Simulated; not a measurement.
# Cs2Gd2S4, r2SCAN: a self-consistent calculation at fixed positions

Program: an electronic-structure code (development build), plane waves with its own PAW datasets. The cell matches entry 4004082 of the Crystallography Open Database, at 0.997 times its volume per atom.

## Input

Lengths are in Å, energies in eV and positions fractional. Keys for the starting density, mixing and convergence are left out.

```yaml
crystal:
  lattice:
    - [2.055635, 3.560461, 0.0]
    - [-2.055635, 3.560461, 0.0]
    - [0.0, 0.0, 16.000115]
  atoms:
    - { symbol: Cs, position: [0.33333, 0.33334, 0.25] }
    - { symbol: Cs, position: [0.66666, 0.66667, 0.75] }
    - { symbol: Gd, position: [0.0, 0.0, 0.0] }
    - { symbol: Gd, position: [0.0, 0.0, 0.5] }
    - { symbol: S, position: [0.33333, 0.33334, 0.5996] }
    - { symbol: S, position: [0.66666, 0.66667, 0.0996] }
    - { symbol: S, position: [0.33333, 0.33334, 0.9004] }
    - { symbol: S, position: [0.66667, 0.66667, 0.4004] }
kpoints:
  mp_grid: { grid: [5, 5, 2], shift: [0.0, 0.0, 0.0] }
magnetization:
  spin_polarized: false
scf:
  occupations: { method: cold, width: 0.1499 }
hamiltonian:
  pseudopotentials: { kind: paw }
  xc: r2scan
basis:
  ecutwfc: 500
```

## Result

- Free energy: -33686.8945 eV per cell, -4210.8618 eV per atom (its zero depends on the PAW datasets)
- Energy extrapolated to zero smearing: -33686.9079 eV per cell
- Valence electrons: 78
- k-points at the start of the run: 26 (the crystal's symmetry wasn't imposed)
- Spin: not polarised

Electrons near each atom are the smooth valence density's integral over a sphere (radii in Å: Cs 1.40, Gd 1.40, S 1.32). The spheres may overlap, only waves up to 11 Å⁻¹ are summed, and the values aren't ionic charges.

| Atom | Electrons |
|---|---|
| Cs 1 | 6.72 |
| Cs 2 | 6.72 |
| Gd 3 | 15.68 |
| Gd 4 | 15.68 |
| S 5 | 5.34 |
| S 6 | 5.34 |
| S 7 | 5.34 |
| S 8 | 5.34 |

Long-wave Fourier components of the smooth valence density, as the integral over the cell of the density times exp(-iG·r), in electrons:

| h k l | d, Å | Re | Im |
|---|---|---|---|
| 0 0 2 | 8.000 | 24.5 | 0.00 |
| 0 0 4 | 4.000 | 22.1 | 0.00 |
| 0 1 0 | 3.561 | 12.7 | 0.00 |
| 1 0 0 | 3.561 | 12.7 | 0.00 |
| 1 1 0 | 3.561 | 12.7 | 0.00 |
| 0 1 1 | 3.475 | 0.08 | 0.00 |
| 0 1 -1 | 3.475 | -0.08 | 0.00 |
| 1 0 1 | 3.475 | 0.10 | 0.00 |
| 1 0 -1 | 3.475 | -0.10 | 0.00 |
| 1 1 1 | 3.475 | -0.10 | 0.00 |
| 1 1 -1 | 3.475 | 0.10 | 0.00 |
| 0 1 2 | 3.253 | 23.9 | 0.00 |
| 0 1 -2 | 3.253 | 23.9 | 0.00 |
| 1 0 2 | 3.253 | 23.9 | 0.00 |

This state isn't known to be the ground state. Spin polarisation was switched off, and a magnetic state may lie much lower.
